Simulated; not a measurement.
# RbF3V, PBE0: a self-consistent calculation at fixed positions

Program: an electronic-structure code (development build), plane waves with its own PAW datasets. The cell is strained, with displaced atoms. It was generated, and needn't be a real material.

## Input

Lengths are in Å, energies in eV and positions fractional. Keys for the starting density, mixing and convergence are left out.

```yaml
crystal:
  lattice:
    - [4.212657, -0.022444, 0.012659]
    - [-0.022444, 4.082986, -0.056954]
    - [0.012659, -0.056954, 4.146227]
  atoms:
    - { symbol: Rb, position: [0.946926, 0.990729, 0.005575] }
    - { symbol: F, position: [0.527586, 0.467929, 0.954848] }
    - { symbol: F, position: [0.956153, 0.482848, 0.542161] }
    - { symbol: F, position: [0.513589, 0.991479, 0.484931] }
    - { symbol: V, position: [0.501669, 0.459976, 0.509366], spin: 2.0 }
kpoints:
  mp_grid: { grid: [4, 5, 4], shift: [0, 0, 0] }
magnetization:
  spin_polarized: true
scf:
  occupations: { method: fermi_dirac }
hamiltonian:
  pseudopotentials: { kind: paw }
  xc: pbe0
basis:
  ecutwfc: 420
```

## Result

- Free energy: -8611.6530 eV per cell, -1722.3306 eV per atom (its zero depends on the PAW datasets)
- Energy extrapolated to zero smearing: -8611.6530 eV per cell
- Valence electrons: 43
- k-points at the start of the run: 42
- Spin: collinear
- Total spin moment of the cell: about 3.0 μB

Electrons near each atom are the smooth valence density's integral over a sphere (radii in Å: Rb 1.40, F 0.96, V 1.40). The spheres may overlap, only waves up to 11 Å⁻¹ are summed, and the values aren't ionic charges. The spin moments are the program's own, from other spheres that don't overlap.

| Atom | Electrons | Spin moment, μB |
|---|---|---|
| Rb 1 | 7.51 | 0.00 |
| F 2 | 6.82 | 0.03 |
| F 3 | 6.79 | 0.02 |
| F 4 | 6.80 | 0.03 |
| V 5 | 12.72 | 2.04 |

Long-wave Fourier components of the smooth valence density, as its integral over the cell times exp(-iG·r), in electrons:

| h k l | d, Å | Re | Im |
|---|---|---|---|
| 1 0 0 | 4.212 | -10.9 | 5.38 |
| 0 0 1 | 4.145 | -10.5 | 3.20 |
| 0 1 0 | 4.082 | -9.99 | -3.73 |
| 1 0 1 | 2.963 | 6.77 | 0.00 |
| 0 1 -1 | 2.949 | 6.12 | 5.62 |
| 1 -1 0 | 2.947 | 6.20 | -3.23 |
| 1 0 -1 | 2.946 | 7.85 | 0.48 |
| 1 1 0 | 2.916 | 6.66 | 1.79 |
| 0 1 1 | 2.869 | 7.14 | -2.53 |
| 1 -1 1 | 2.430 | 10.6 | 1.88 |
| 1 1 -1 | 2.403 | 9.08 | 0.17 |
| 1 -1 -1 | 2.375 | 8.51 | 0.28 |
| 1 1 1 | 2.367 | 9.67 | 2.03 |
| 2 0 0 | 2.106 | 19.7 | 1.28 |

This state isn't known to be the ground state. A hybrid can settle in a wrong state on a partly filled d or f shell, so these values are doubtful.
